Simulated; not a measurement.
# Eu4S8Rb4, PBE +U: a self-consistent calculation at fixed positions

Program: an electronic-structure code (development build), plane waves with its own PAW datasets. The cell is strained, with displaced atoms. It was generated, and needn't be a real material.

## Input

Lengths are in Å, energies in eV and positions fractional. Keys for the starting density, mixing and convergence are left out.

```yaml
crystal:
  lattice:
    - [4.119888, -7.113779, -0.055331]
    - [-2.235036, 1.143612, 7.87057]
    - [-4.25955, -7.194413, 0.108861]
  atoms:
    - { symbol: Eu, position: [0.494356, 0.528434, 0.238153], spin: 7.0 }
    - { symbol: Eu, position: [0.030941, 0.520474, 0.224142], spin: 7.0 }
    - { symbol: Eu, position: [0.998892, 0.493921, 0.776502], spin: 7.0 }
    - { symbol: Eu, position: [0.47728, 0.508223, 0.760027], spin: 7.0 }
    - { symbol: S, position: [0.704288, 0.682124, 0.400175] }
    - { symbol: S, position: [0.222766, 0.691684, 0.362352] }
    - { symbol: S, position: [0.232892, 0.673237, 0.892566] }
    - { symbol: S, position: [0.735112, 0.6576, 0.866884] }
    - { symbol: S, position: [0.271719, 0.301484, 0.080043] }
    - { symbol: S, position: [0.795259, 0.296193, 0.105448] }
    - { symbol: S, position: [0.764581, 0.304189, 0.627677] }
    - { symbol: S, position: [0.244888, 0.265921, 0.64584] }
    - { symbol: Rb, position: [0.018354, 0.025472, 0.978632] }
    - { symbol: Rb, position: [0.519634, 0.004183, 0.986616] }
    - { symbol: Rb, position: [0.469119, 0.986511, 0.551281] }
    - { symbol: Rb, position: [0.987073, 0.974277, 0.510292] }
kpoints:
  mp_grid: { grid: [3, 3, 3], shift: [0.5, 0.5, 0.5] }
magnetization:
  spin_polarized: true
scf:
  occupations: { method: fermi_dirac, width: 0.0647 }
hamiltonian:
  pseudopotentials: { kind: paw }
  xc: pbe
  hubbard:
    sites: [{ species: Eu, l: f, u_eff: 2.57 }]
    projectors: all-electron-ortho-atomic
basis:
  ecutwfc: 420
```

## Result

- Free energy: -55372.7555 eV per cell, -3460.7972 eV per atom (its zero depends on the PAW datasets)
- Energy extrapolated to zero smearing: -55372.6967 eV per cell
- Valence electrons: 152
- k-points at the start of the run: 14
- Spin: collinear
- Total spin moment of the cell: about 24.0 μB

Electrons near each atom are the smooth valence density's integral over a sphere (radii in Å: Eu 1.40, S 1.32, Rb 1.40). The spheres may overlap, only waves up to 11 Å⁻¹ are summed, and the values aren't ionic charges. The spin moments are the program's own, from other spheres that don't overlap.

| Atom | Electrons | Spin moment, μB |
|---|---|---|
| Eu 1 | 14.70 | 6.39 |
| Eu 2 | 14.81 | 6.22 |
| Eu 3 | 14.76 | 6.28 |
| Eu 4 | 14.83 | 6.19 |
| S 5 | 5.32 | -0.16 |
| S 6 | 5.41 | -0.10 |
| S 7 | 5.55 | -0.09 |
| S 8 | 5.41 | -0.13 |
| S 9 | 5.34 | -0.18 |
| S 10 | 5.32 | -0.18 |
| S 11 | 5.20 | -0.34 |
| S 12 | 5.29 | -0.20 |
| Rb 13 | 7.52 | -0.01 |
| Rb 14 | 7.47 | -0.01 |
| Rb 15 | 7.47 | -0.01 |
| Rb 16 | 7.47 | -0.01 |

Long-wave Fourier components of the smooth valence density, as its integral over the cell times exp(-iG·r), in electrons:

| h k l | d, Å | Re | Im |
|---|---|---|---|
| 0 1 0 | 7.829 | -45.2 | 3.66 |
| 0 0 1 | 7.161 | 9.10 | 6.86 |
| 1 0 1 | 7.079 | 1.66 | -3.14 |
| 1 0 0 | 6.799 | 0.93 | -6.39 |
| 1 -1 0 | 6.201 | -0.63 | 6.99 |
| 0 1 1 | 5.865 | -1.55 | -1.68 |
| 1 -1 1 | 5.673 | -1.19 | 4.97 |
| 1 1 1 | 4.911 | 0.63 | -2.30 |
| 0 1 -1 | 4.847 | -13.6 | -6.94 |
| 1 1 0 | 4.477 | 0.42 | -1.06 |
| 1 0 2 | 4.178 | 1.30 | 6.39 |
| 1 -1 -1 | 4.085 | -5.47 | 2.35 |
| 1 0 -1 | 4.006 | 3.71 | -0.91 |
| 2 -1 1 | 3.988 | 0.95 | 1.95 |

This state isn't known to be the ground state.
